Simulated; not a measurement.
# Sc3GeB, r2SCAN with spin-orbit coupling: a self-consistent calculation at fixed positions

Program: an electronic-structure code (development build), plane waves with its own PAW datasets. The cell is a known structure type with other elements put in, then strained and with its atoms displaced. It was generated, and needn't be a real material.

## Input

Lengths are in Å, energies in eV and positions fractional. Keys for the starting density, mixing and convergence are left out.

```yaml
crystal:
  lattice:
    - [4.250557, -0.064553, 0.061213]
    - [-0.064553, 4.441761, 0.037692]
    - [0.061213, 0.037692, 4.332083]
  atoms:
    - { symbol: Sc, position: [0.003367, 0.497775, 0.487972] }
    - { symbol: Sc, position: [0.505118, 0.007058, 0.495576] }
    - { symbol: Sc, position: [0.507512, 0.494755, 0.008659] }
    - { symbol: Ge, position: [0.001033, 0.014124, 0.996886] }
    - { symbol: B, position: [0.475439, 0.496308, 0.502702] }
kpoints:
  mp_grid: { grid: [4, 4, 4], shift: [0.5, 0.5, 0.0] }
magnetization:
  noncollinear: true
  spin_orbit: true
scf:
  occupations: { method: methfessel_paxton, width: 0.1094 }
hamiltonian:
  pseudopotentials: { kind: paw_fr }
  xc: r2scan
basis:
  ecutwfc: 500
```

## Result

- Free energy: -10878.5714 eV per cell, -2175.7143 eV per atom (its zero depends on the PAW datasets)
- Energy extrapolated to zero smearing: -10878.5712 eV per cell
- Valence electrons: 50
- k-points at the start of the run: 32
- Spin: spinor wavefunctions, with every site's spin moment under 0.01 μB

Electrons near each atom are the smooth valence density's integral over a sphere (radii in Å: Sc 1.40, Ge 1.40, B 1.15). The spheres may overlap, only waves up to 11 Å⁻¹ are summed, and the values aren't ionic charges.

| Atom | Electrons |
|---|---|
| Sc 1 | 9.98 |
| Sc 2 | 9.82 |
| Sc 3 | 9.89 |
| Ge 4 | 13.04 |
| B 5 | 3.37 |

Long-wave Fourier components of the smooth valence density, as its integral over the cell times exp(-iG·r), in electrons:

| h k l | d, Å | Re | Im |
|---|---|---|---|
| 0 1 0 | 4.440 | 0.96 | -1.87 |
| 0 0 1 | 4.330 | 1.04 | -1.04 |
| 1 0 0 | 4.248 | 1.12 | 0.02 |
| 0 1 1 | 3.128 | 5.19 | 0.17 |
| 1 -1 0 | 3.116 | 5.15 | 0.68 |
| 1 0 1 | 3.077 | 5.19 | 0.67 |
| 0 1 -1 | 3.073 | 5.14 | -1.50 |
| 1 1 0 | 3.024 | 5.07 | -0.18 |
| 1 0 -1 | 2.990 | 5.04 | 0.21 |
| 1 -1 1 | 2.540 | 23.8 | 0.45 |
| 1 -1 -1 | 2.519 | 23.6 | -0.43 |
| 1 1 1 | 2.518 | 23.6 | -1.11 |
| 1 1 -1 | 2.442 | 23.0 | -1.94 |
| 0 2 0 | 2.220 | 22.5 | -1.28 |

This state isn't known to be the ground state.
